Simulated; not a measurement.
# Eu3Ga4Ni4, PBE: a self-consistent calculation at fixed positions

Program: an electronic-structure code (development build), plane waves with its own PAW datasets. The cell matches entry 1524287 of the Crystallography Open Database, at 1.027 times its volume per atom.

## Input

Lengths are in Å, energies in eV and positions fractional. Keys for the starting density, mixing and convergence are left out.

```yaml
crystal:
  lattice:
    - [-3.78575, 3.78575, 3.78575]
    - [3.78575, -3.78575, 3.78575]
    - [3.78575, 3.78575, -3.78575]
  atoms:
    - { symbol: Eu, position: [0.0, 0.5, 0.5] }
    - { symbol: Eu, position: [0.5, 0.0, 0.5] }
    - { symbol: Eu, position: [0.5, 0.5, 0.0] }
    - { symbol: Ga, position: [0.58, 0.58, 0.58] }
    - { symbol: Ga, position: [0.42, 0.0, 0.0] }
    - { symbol: Ga, position: [0.0, 0.0, 0.42] }
    - { symbol: Ga, position: [0.0, 0.42, 0.0] }
    - { symbol: Ni, position: [0.24, 0.24, 0.24] }
    - { symbol: Ni, position: [0.76, 0.0, 0.0] }
    - { symbol: Ni, position: [0.0, 0.0, 0.76] }
    - { symbol: Ni, position: [0.0, 0.76, 0.0] }
kpoints:
  mp_grid: { grid: [4, 4, 4], shift: [0.5, 0.5, 0.5] }
magnetization:
  spin_polarized: false
scf:
  occupations: { method: fermi_dirac }
  lower_state_search: "off"
hamiltonian:
  pseudopotentials: { kind: paw }
  xc: pbe
basis:
  ecutwfc: 420
```

## Result

- Free energy: -64775.8116 eV per cell, -5888.7101 eV per atom (its zero depends on the PAW datasets)
- Energy extrapolated to zero smearing: -64774.4860 eV per cell
- Valence electrons: 175
- k-points at the start of the run: 6
- Spin: not polarised

Electrons near each atom are the smooth valence density's integral over a sphere (radii in Å: Eu 1.40, Ga 1.40, Ni 1.38). The spheres may overlap, only waves up to 11 Å⁻¹ are summed, and the values aren't ionic charges.

| Atom | Electrons |
|---|---|
| Eu 1 | 14.81 |
| Eu 2 | 14.81 |
| Eu 3 | 14.81 |
| Ga 4 | 12.14 |
| Ga 5 | 12.14 |
| Ga 6 | 12.14 |
| Ga 7 | 12.14 |
| Ni 8 | 17.71 |
| Ni 9 | 17.71 |
| Ni 10 | 17.71 |
| Ni 11 | 17.71 |

Long-wave Fourier components of the smooth valence density, as its integral over the cell times exp(-iG·r), in electrons:

| h k l | d, Å | Re | Im |
|---|---|---|---|
| 1 0 -1 | 5.354 | 23.9 | 0.00 |
| 1 -1 0 | 5.354 | 23.9 | 0.00 |
| 0 0 1 | 5.354 | 23.9 | 0.00 |
| 0 1 0 | 5.354 | 23.9 | 0.00 |
| 0 1 -1 | 5.354 | 23.9 | 0.00 |
| 1 0 0 | 5.354 | 23.9 | 0.00 |
| 1 -1 -1 | 3.786 | 2.42 | 0.00 |
| 1 1 -1 | 3.786 | 2.42 | 0.00 |
| 1 -1 1 | 3.786 | 2.42 | 0.00 |
| 0 1 1 | 3.091 | -10.1 | 9.26 |
| 0 1 -2 | 3.091 | -10.1 | 9.26 |
| 0 2 -1 | 3.091 | -10.1 | -9.26 |
| 1 0 1 | 3.091 | -10.1 | 9.26 |
| 1 0 -2 | 3.091 | -10.1 | 9.26 |

This state isn't known to be the ground state.
